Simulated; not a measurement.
# Pb4Pd4Ge4, PBE: a self-consistent calculation at fixed positions

Program: an electronic-structure code (development build), plane waves with its own PAW datasets. The cell is a known structure type with other elements put in, then strained and with its atoms displaced. It was generated, and needn't be a real material.

## Input

Lengths are in Å, energies in eV and positions fractional. Keys for the starting density, mixing and convergence are left out.

```yaml
crystal:
  lattice:
    - [6.073916, -0.048593, 0.028638]
    - [-0.048239, 5.926291, -0.005155]
    - [-2.395632, 0.013531, 6.665872]
  atoms:
    - { symbol: Pb, position: [0.30211, 0.131239, 0.120692] }
    - { symbol: Pb, position: [0.1856, 0.587097, 0.389225] }
    - { symbol: Pb, position: [0.680376, 0.892658, 0.890468] }
    - { symbol: Pb, position: [0.840685, 0.375548, 0.605686] }
    - { symbol: Pd, position: [0.937852, 0.076372, 0.309822] }
    - { symbol: Pd, position: [0.550028, 0.629429, 0.157333] }
    - { symbol: Pd, position: [0.067947, 0.91113, 0.731635] }
    - { symbol: Pd, position: [0.395786, 0.400143, 0.834371] }
    - { symbol: Ge, position: [0.346412, 0.136936, 0.54868] }
    - { symbol: Ge, position: [0.190191, 0.649603, 0.927719] }
    - { symbol: Ge, position: [0.669765, 0.865102, 0.424873] }
    - { symbol: Ge, position: [0.82601, 0.390624, 0.07514] }
kpoints:
  mp_grid: { grid: [3, 3, 3], shift: [0.5, 0.5, 0.5] }
magnetization:
  spin_polarized: false
scf:
  occupations: { method: fermi_dirac, width: 0.0963 }
  lower_state_search: "off"
hamiltonian:
  pseudopotentials: { kind: paw }
  xc: pbe
basis:
  ecutwfc: 420
```

## Result

- Free energy: -92695.7024 eV per cell, -7724.6419 eV per atom (its zero depends on the PAW datasets)
- Energy extrapolated to zero smearing: -92695.6349 eV per cell
- Valence electrons: 184
- k-points at the start of the run: 14
- Spin: not polarised

Electrons near each atom are the smooth valence density's integral over a sphere (radii in Å: Pb 1.40, Pd 1.40, Ge 1.40). The spheres may overlap, only waves up to 11 Å⁻¹ are summed, and the values aren't ionic charges.

| Atom | Electrons |
|---|---|
| Pb 1 | 12.07 |
| Pb 2 | 12.02 |
| Pb 3 | 12.03 |
| Pb 4 | 11.99 |
| Pd 5 | 17.49 |
| Pd 6 | 17.76 |
| Pd 7 | 17.64 |
| Pd 8 | 17.66 |
| Ge 9 | 12.98 |
| Ge 10 | 14.00 |
| Ge 11 | 13.17 |
| Ge 12 | 13.07 |

Long-wave Fourier components of the smooth valence density, as its integral over the cell times exp(-iG·r), in electrons:

| h k l | d, Å | Re | Im |
|---|---|---|---|
| 0 0 1 | 6.677 | 8.00 | -1.61 |
| 0 1 0 | 5.926 | 2.00 | 1.97 |
| 1 0 0 | 5.725 | 0.79 | -6.49 |
| 1 0 -1 | 5.309 | -30.5 | -6.21 |
| 0 1 -1 | 4.436 | -22.3 | 6.91 |
| 0 1 1 | 4.428 | -22.1 | 6.32 |
| 1 -1 0 | 4.150 | 18.5 | 8.75 |
| 1 1 0 | 4.085 | 10.3 | 1.63 |
| 1 -1 -1 | 3.981 | -21.4 | 1.58 |
| 1 1 -1 | 3.928 | 36.7 | -4.94 |
| 1 0 1 | 3.769 | 3.76 | -0.69 |
| 1 0 -2 | 3.424 | -19.8 | -1.30 |
| 0 0 2 | 3.338 | -0.49 | 7.37 |
| 1 -1 1 | 3.197 | 23.5 | -2.48 |

This state isn't known to be the ground state.
